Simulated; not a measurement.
# AgBiSe2, a composed functional: a self-consistent calculation at fixed positions

Program: an electronic-structure code (development build), plane waves with its own PAW datasets. The cell is a known structure type with other elements put in, at an estimated volume, with no exact symmetry. It was generated, and needn't be a real material.

## Input

Lengths are in Å, energies in eV and positions fractional. Keys for the starting density, mixing and convergence are left out.

```yaml
crystal:
  lattice:
    - [1.23519339, -3.97811855, 5.674e-05]
    - [6.371e-05, 2.18089931, -3.54893793]
    - [5.78799237, 3.97812751, -0.00017819]
  atoms:
    - { symbol: Ag, position: [0.986972, 0.984472, 0.980348] }
    - { symbol: Bi, position: [0.522927, 0.465241, 0.485342] }
    - { symbol: Se, position: [0.186208, 0.678209, 0.781362] }
    - { symbol: Se, position: [0.737366, 0.190297, 0.231692] }
kpoints:
  mp_grid: { grid: [5, 5, 3], shift: [0.0, 0.0, 0.0] }
magnetization:
  spin_polarized: false
scf:
  occupations: { method: gaussian, width: 0.05 }
  lower_state_search: "off"
hamiltonian:
  pseudopotentials: { kind: paw }
  xc: { exchange: r2scan, correlation: pbe }
basis:
  ecutwfc: 500
```

## Result

- Free energy: -30969.2108 eV per cell, -7742.3027 eV per atom (its zero depends on the PAW datasets)
- Energy extrapolated to zero smearing: -30969.2108 eV per cell
- Valence electrons: 66
- k-points at the start of the run: 38
- Spin: not polarised

Electrons near each atom are the smooth valence density's integral over a sphere (radii in Å: Ag 1.40, Bi 1.40, Se 1.40). The spheres may overlap, only waves up to 11 Å⁻¹ are summed, and the values aren't ionic charges.

| Atom | Electrons |
|---|---|
| Ag 1 | 17.97 |
| Bi 2 | 12.57 |
| Se 3 | 15.07 |
| Se 4 | 15.03 |

Long-wave Fourier components of the smooth valence density, as the integral over the cell of the density times exp(-iG·r), in electrons:

| h k l | d, Å | Re | Im |
|---|---|---|---|
| 0 0 1 | 6.599 | 9.05 | 0.82 |
| 1 -1 -1 | 3.549 | -0.85 | 2.90 |
| 1 0 0 | 3.549 | 8.72 | 3.32 |
| 0 1 0 | 3.549 | 4.25 | -1.00 |
| 0 1 1 | 3.389 | 0.01 | -2.79 |
| 1 -1 0 | 3.389 | -1.02 | 0.68 |
| 1 0 -1 | 3.389 | 0.81 | -8.83 |
| 0 0 2 | 3.299 | -0.46 | 6.69 |
| 1 -1 -2 | 2.915 | 37.8 | -8.95 |
| 1 0 1 | 2.915 | 40.7 | 6.38 |
| 0 1 -1 | 2.915 | 38.8 | 9.85 |
| 0 1 2 | 2.667 | -0.50 | -0.56 |
| 1 0 -2 | 2.667 | -3.70 | -2.60 |
| 1 -1 1 | 2.667 | 4.28 | 3.20 |

This state isn't known to be the ground state.
